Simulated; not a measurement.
# FeZn7Se8, r2SCAN: a self-consistent calculation at fixed positions

Program: an electronic-structure code (development build), plane waves with its own PAW datasets. The cell is a crystal's, with a point defect. It was generated, and needn't be a real material.

## Input

Lengths are in Å, energies in eV and positions fractional. Keys for the starting density, mixing and convergence are left out.

```yaml
crystal:
  lattice:
    - [0.0, 5.72184053, 5.72184053]
    - [5.72184053, 0.0, 5.72184053]
    - [5.72184053, 5.72184053, 0.0]
  atoms:
    - { symbol: Fe, position: [0.0, 0.0, 0.0], spin: 4.0 }
    - { symbol: Zn, position: [0.0, 0.0, 0.5] }
    - { symbol: Zn, position: [0.0, 0.5, 0.0] }
    - { symbol: Zn, position: [0.0, 0.5, 0.5] }
    - { symbol: Zn, position: [0.5, 0.0, 0.0] }
    - { symbol: Zn, position: [0.5, 0.0, 0.5] }
    - { symbol: Zn, position: [0.5, 0.5, 0.0] }
    - { symbol: Zn, position: [0.5, 0.5, 0.5] }
    - { symbol: Se, position: [0.125, 0.125, 0.125] }
    - { symbol: Se, position: [0.125, 0.125, 0.625] }
    - { symbol: Se, position: [0.125, 0.625, 0.125] }
    - { symbol: Se, position: [0.125, 0.625, 0.625] }
    - { symbol: Se, position: [0.625, 0.125, 0.125] }
    - { symbol: Se, position: [0.625, 0.125, 0.625] }
    - { symbol: Se, position: [0.625, 0.625, 0.125] }
    - { symbol: Se, position: [0.625, 0.625, 0.625] }
kpoints:
  mp_grid: { grid: [3, 3, 3], shift: [0.0, 0.0, 0.0] }
magnetization:
  spin_polarized: true
scf:
  occupations: { method: fermi_dirac }
hamiltonian:
  pseudopotentials: { kind: paw }
  xc: r2scan
basis:
  ecutwfc: 500
total_charge: 2
```

## Result

- Free energy: -71615.7394 eV per cell, -4475.9837 eV per atom (its zero depends on the PAW datasets)
- Energy extrapolated to zero smearing: -71615.6655 eV per cell
- Valence electrons: 226
- k-points at the start of the run: 4
- Spin: collinear

Electrons near each atom are the smooth valence density's integral over a sphere (radii in Å: Fe 1.40, Zn 1.40, Se 1.40). The spheres may overlap, only waves up to 11 Å⁻¹ are summed, and the values aren't ionic charges. The spin moments are the program's own, from other spheres that don't overlap.

| Atom | Electrons | Spin moment, μB |
|---|---|---|
| Fe 1 | 15.02 | 3.78 |
| Zn 2 | 11.19 | 0.01 |
| Zn 3 | 11.19 | 0.01 |
| Zn 4 | 11.19 | 0.01 |
| Zn 5 | 11.19 | 0.01 |
| Zn 6 | 11.19 | 0.01 |
| Zn 7 | 11.19 | 0.01 |
| Zn 8 | 11.20 | 0.00 |
| Se 9 | 15.07 | 0.08 |
| Se 10 | 15.07 | 0.08 |
| Se 11 | 15.07 | 0.08 |
| Se 12 | 15.05 | -0.02 |
| Se 13 | 15.07 | 0.08 |
| Se 14 | 15.05 | -0.02 |
| Se 15 | 15.05 | -0.02 |
| Se 16 | 15.05 | -0.02 |

Long-wave Fourier components of the smooth valence density, as its integral over the cell times exp(-iG·r), in electrons:

| h k l | d, Å | Re | Im |
|---|---|---|---|
| 0 0 1 | 6.607 | 3.60 | 0.06 |
| 0 1 0 | 6.607 | 3.60 | 0.06 |
| 1 0 0 | 6.607 | 3.60 | 0.06 |
| 1 1 1 | 6.607 | 3.60 | -0.06 |
| 0 1 1 | 5.722 | 3.57 | 0.00 |
| 1 0 1 | 5.722 | 3.57 | 0.00 |
| 1 1 0 | 5.722 | 3.57 | 0.00 |
| 0 1 -1 | 4.046 | 3.21 | 0.00 |
| 1 0 -1 | 4.046 | 3.21 | 0.00 |
| 1 1 2 | 4.046 | 3.21 | 0.00 |
| 1 2 1 | 4.046 | 3.21 | 0.00 |
| 1 -1 0 | 4.046 | 3.21 | 0.00 |
| 2 1 1 | 4.046 | 3.21 | 0.00 |
| 1 1 -1 | 3.450 | 3.03 | 0.01 |

This state isn't known to be the ground state.
